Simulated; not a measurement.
# Na6Pd2, PBE: a self-consistent calculation at fixed positions

Program: an electronic-structure code (development build), plane waves with its own PAW datasets. The cell is disordered. It was generated, and needn't be a real material.

## Input

Lengths are in Å, energies in eV and positions fractional. Keys for the starting density, mixing and convergence are left out.

```yaml
crystal:
  lattice:
    - [5.10461, -1.136055, 0.198338]
    - [-0.827192, 5.196695, -0.471841]
    - [-1.481138, -0.820256, 6.28073]
  atoms:
    - { symbol: Na, position: [0.249441, 0.462549, 0.644601] }
    - { symbol: Na, position: [0.165566, 0.923082, 0.836274] }
    - { symbol: Na, position: [0.142684, 0.102752, 0.258331] }
    - { symbol: Na, position: [0.643579, 0.115921, 0.559553] }
    - { symbol: Na, position: [0.706792, 0.615896, 0.445493] }
    - { symbol: Na, position: [0.689293, 0.621148, 0.004136] }
    - { symbol: Pd, position: [0.631697, 0.158737, 0.156385] }
    - { symbol: Pd, position: [0.993873, 0.325196, 0.949686] }
kpoints:
  mp_grid: { grid: [4, 4, 3], shift: [0.5, 0.0, 0.0] }
magnetization:
  spin_polarized: false
scf:
  occupations: { method: fermi_dirac }
  lower_state_search: "off"
hamiltonian:
  pseudopotentials: { kind: paw }
  xc: pbe
basis:
  ecutwfc: 420
```

## Result

- Free energy: -22861.4734 eV per cell, -2857.6842 eV per atom (its zero depends on the PAW datasets)
- Energy extrapolated to zero smearing: -22861.4294 eV per cell
- Valence electrons: 90
- k-points at the start of the run: 24
- Spin: not polarised

Electrons near each atom are the smooth valence density's integral over a sphere (radii in Å: Na 1.40, Pd 1.40). The spheres may overlap, only waves up to 11 Å⁻¹ are summed, and the values aren't ionic charges.

| Atom | Electrons |
|---|---|
| Na 1 | 8.46 |
| Na 2 | 8.50 |
| Na 3 | 8.54 |
| Na 4 | 8.51 |
| Na 5 | 8.44 |
| Na 6 | 8.48 |
| Pd 7 | 17.36 |
| Pd 8 | 17.33 |

Long-wave Fourier components of the smooth valence density, as its integral over the cell times exp(-iG·r), in electrons:

| h k l | d, Å | Re | Im |
|---|---|---|---|
| 0 0 1 | 6.212 | 16.2 | -3.19 |
| 0 1 0 | 4.748 | 1.24 | -23.8 |
| 1 0 0 | 4.716 | 3.88 | 11.9 |
| 1 -1 0 | 4.351 | -6.47 | 2.32 |
| 0 1 -1 | 4.342 | 8.91 | -0.23 |
| 1 0 -1 | 4.293 | -1.30 | -7.76 |
| 1 -1 1 | 3.578 | -15.6 | 0.33 |
| 1 -1 -1 | 3.550 | 1.27 | 2.58 |
| 1 0 1 | 3.381 | 25.2 | 11.2 |
| 0 1 1 | 3.381 | -7.28 | -18.4 |
| 0 0 2 | 3.106 | 10.3 | -4.39 |
| 0 1 -2 | 2.968 | -5.88 | 6.29 |
| 1 0 -2 | 2.944 | -6.75 | 2.07 |
| 1 1 -1 | 2.913 | 1.42 | -16.3 |

This state isn't known to be the ground state.
